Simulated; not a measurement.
# O3TiLa, PBE with spin-orbit coupling: a self-consistent calculation at fixed positions

Program: an electronic-structure code (development build), plane waves with its own PAW datasets. The cell matches entry 4124868 of the Crystallography Open Database, at 0.989 times its volume per atom.

## Input

Lengths are in Å, energies in eV and positions fractional. Keys for the starting density, mixing and convergence are left out.

```yaml
crystal:
  lattice:
    - [3.905063, 0.0, 0.0]
    - [0.0, 3.905063, 0.0]
    - [0.0, 0.0, 3.905063]
  atoms:
    - { symbol: O, position: [0.5, 0.5, 0.0] }
    - { symbol: O, position: [0.0, 0.5, 0.5] }
    - { symbol: O, position: [0.5, 0.0, 0.5] }
    - { symbol: Ti, position: [0.5, 0.5, 0.5] }
    - { symbol: La, position: [0.0, 0.0, 0.0] }
kpoints:
  mp_grid: { grid: [5, 5, 5], shift: [0.0, 0.0, 0.0] }
magnetization:
  noncollinear: true
  spin_orbit: true
scf:
  occupations: { method: fermi_dirac }
hamiltonian:
  pseudopotentials: { kind: paw_fr }
  xc: pbe
basis:
  ecutwfc: 420
```

## Result

- Free energy: -10465.8383 eV per cell, -2093.1677 eV per atom (its zero depends on the PAW datasets)
- Energy extrapolated to zero smearing: -10465.7886 eV per cell
- Valence electrons: 41
- k-points at the start of the run: 10
- Spin: spinor wavefunctions, with every site's spin moment under 0.01 μB

Electrons near each atom are the smooth valence density's integral over a sphere (radii in Å: O 0.95, Ti 1.40, La 1.40). The spheres may overlap, only waves up to 11 Å⁻¹ are summed, and the values aren't ionic charges.

| Atom | Electrons |
|---|---|
| O 1 | 5.76 |
| O 2 | 5.76 |
| O 3 | 5.76 |
| Ti 4 | 12.27 |
| La 5 | 8.17 |

Long-wave Fourier components of the smooth valence density, as the integral over the cell of the density times exp(-iG·r), in electrons:

| h k l | d, Å | Re | Im |
|---|---|---|---|
| 0 0 1 | 3.905 | -8.00 | 0.00 |
| 0 1 0 | 3.905 | -8.00 | 0.00 |
| 1 0 0 | 3.905 | -8.00 | 0.00 |
| 0 1 1 | 2.761 | 6.01 | 0.00 |
| 0 1 -1 | 2.761 | 6.01 | 0.00 |
| 1 0 1 | 2.761 | 6.01 | 0.00 |
| 1 0 -1 | 2.761 | 6.01 | 0.00 |
| 1 1 0 | 2.761 | 6.01 | 0.00 |
| 1 -1 0 | 2.761 | 6.01 | 0.00 |
| 1 1 1 | 2.255 | 7.22 | 0.00 |
| 1 1 -1 | 2.255 | 7.22 | 0.00 |
| 1 -1 1 | 2.255 | 7.22 | 0.00 |
| 1 -1 -1 | 2.255 | 7.22 | 0.00 |
| 0 0 2 | 1.952 | 14.7 | 0.00 |

This state isn't known to be the ground state.
